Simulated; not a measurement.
# Na2Sn2Si2, PBE0: a self-consistent calculation at fixed positions

Program: an electronic-structure code (development build), plane waves with its own PAW datasets. The cell is a known structure type with other elements put in, at an estimated volume. It was generated, and needn't be a real material.

## Input

Lengths are in Å, energies in eV and positions fractional. Keys for the starting density, mixing and convergence are left out.

```yaml
crystal:
  lattice:
    - [1.93196, 3.346252, 0.0]
    - [-1.93196, 3.346252, 0.0]
    - [0.0, 0.0, 11.67259]
  atoms:
    - { symbol: Na, position: [0.3333, 0.3334, 0.7018] }
    - { symbol: Na, position: [0.6666, 0.6667, 0.2018] }
    - { symbol: Sn, position: [0.0, 0.0, 0.0] }
    - { symbol: Sn, position: [0.0, 0.0, 0.5] }
    - { symbol: Si, position: [0.3333, 0.3334, 0.3923] }
    - { symbol: Si, position: [0.6666, 0.6667, 0.8923] }
kpoints:
  mp_grid: { grid: [3, 3, 1], shift: [0, 0, 0] }
magnetization:
  spin_polarized: false
scf:
  occupations: { method: gaussian, width: 0.0178 }
hamiltonian:
  pseudopotentials: { kind: paw }
  xc: pbe0
basis:
  ecutwfc: 420
```

## Result

The hybrid ran on the mesh above. Its free energy and density were then corrected to a 5×5×2 mesh, by adding the change that a PBE run showed between the two meshes.

- Free energy: -16300.1698 eV per cell, -2716.6950 eV per atom (its zero depends on the PAW datasets)
- Valence electrons: 54
- k-points at the start of the run: 4
- Spin: not polarised

Electrons near each atom are the smooth valence density's integral over a sphere (radii in Å: Na 1.40, Sn 1.40, Si 1.40). The spheres may overlap, only waves up to 11 Å⁻¹ are summed, and the values aren't ionic charges.

| Atom | Electrons |
|---|---|
| Na 1 | 8.25 |
| Na 2 | 8.25 |
| Sn 3 | 12.39 |
| Sn 4 | 12.39 |
| Si 5 | 3.26 |
| Si 6 | 3.26 |

Long-wave Fourier components of the smooth valence density, as its integral over the cell times exp(-iG·r), in electrons:

| h k l | d, Å | Re | Im |
|---|---|---|---|
| 0 0 2 | 5.836 | 11.6 | -3.57 |
| 0 1 0 | 3.346 | 9.51 | 0.00 |
| 1 0 0 | 3.346 | 9.51 | 0.00 |
| 1 1 0 | 3.346 | 9.54 | 0.00 |
| 0 1 1 | 3.217 | 9.87 | 5.27 |
| 0 1 -1 | 3.217 | -9.86 | 5.28 |
| 1 0 1 | 3.217 | 9.86 | 5.28 |
| 1 0 -1 | 3.217 | -9.87 | 5.27 |
| 1 1 1 | 3.217 | -9.85 | -5.30 |
| 1 1 -1 | 3.217 | 9.85 | -5.30 |
| 0 0 4 | 2.918 | 18.8 | 13.1 |
| 0 1 2 | 2.903 | 21.0 | 2.76 |
| 0 1 -2 | 2.903 | 21.0 | -2.76 |
| 1 0 2 | 2.903 | 21.0 | 2.76 |

This state isn't known to be the ground state.
